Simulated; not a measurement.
# Be2Rb2Br6, PBE: a self-consistent calculation at fixed positions

Program: an electronic-structure code (development build), plane waves with its own PAW datasets. The cell is a known structure type with other elements put in, at an estimated volume. It was generated, and needn't be a real material.

## Input

Lengths are in Å, energies in eV and positions fractional. Keys for the starting density, mixing and convergence are left out.

```yaml
crystal:
  lattice:
    - [3.679049, 6.372298, 0.0]
    - [-3.679049, 6.372298, 0.0]
    - [0.0, 0.0, 6.143088]
  atoms:
    - { symbol: Be, position: [0.0, 0.0, 0.0] }
    - { symbol: Be, position: [0.0, 0.0, 0.5] }
    - { symbol: Rb, position: [0.3333, 0.3334, 0.75] }
    - { symbol: Rb, position: [0.6666, 0.6667, 0.25] }
    - { symbol: Br, position: [0.16, 0.16, 0.25] }
    - { symbol: Br, position: [0.84, 0.32, 0.75] }
    - { symbol: Br, position: [0.68, 0.16, 0.25] }
    - { symbol: Br, position: [0.84, 0.84, 0.75] }
    - { symbol: Br, position: [0.16, 0.68, 0.25] }
    - { symbol: Br, position: [0.32, 0.84, 0.75] }
kpoints:
  mp_grid: { grid: [3, 3, 3], shift: [0.0, 0.0, 0.0] }
magnetization:
  spin_polarized: false
scf:
  occupations: { method: fermi_dirac }
  lower_state_search: "off"
hamiltonian:
  pseudopotentials: { kind: paw }
  xc: pbe
total_charge: 2
basis:
  ecutwfc: 420
```

## Result

- Free energy: -23435.5973 eV per cell, -2343.5597 eV per atom (its zero depends on the PAW datasets)
- Energy extrapolated to zero smearing: -23435.4119 eV per cell
- Valence electrons: 62
- k-points at the start of the run: 8
- Spin: not polarised

Electrons near each atom are the smooth valence density's integral over a sphere (radii in Å: Be 1.31, Rb 1.40, Br 1.40). The spheres may overlap, only waves up to 11 Å⁻¹ are summed, and the values aren't ionic charges.

| Atom | Electrons |
|---|---|
| Be 1 | 1.30 |
| Be 2 | 1.30 |
| Rb 3 | 7.41 |
| Rb 4 | 7.41 |
| Br 5 | 5.90 |
| Br 6 | 5.90 |
| Br 7 | 5.90 |
| Br 8 | 5.90 |
| Br 9 | 5.90 |
| Br 10 | 5.90 |

Long-wave Fourier components of the smooth valence density, as its integral over the cell times exp(-iG·r), in electrons:

| h k l | d, Å | Re | Im |
|---|---|---|---|
| 0 1 0 | 6.372 | 2.88 | 0.00 |
| 1 0 0 | 6.372 | 2.88 | 0.00 |
| 1 1 0 | 6.372 | 2.88 | 0.00 |
| 0 1 1 | 4.423 | 3.20 | 0.00 |
| 0 1 -1 | 4.423 | -3.20 | 0.00 |
| 1 0 1 | 4.423 | 3.20 | 0.00 |
| 1 0 -1 | 4.423 | -3.20 | 0.00 |
| 1 1 1 | 4.423 | -3.20 | 0.00 |
| 1 1 -1 | 4.423 | 3.20 | 0.00 |
| 1 -1 0 | 3.679 | 4.09 | 0.01 |
| 1 2 0 | 3.679 | 4.09 | 0.00 |
| 2 1 0 | 3.679 | 4.09 | 0.00 |
| 0 2 0 | 3.186 | -12.9 | 0.00 |
| 2 0 0 | 3.186 | -12.9 | 0.00 |

This state isn't known to be the ground state.
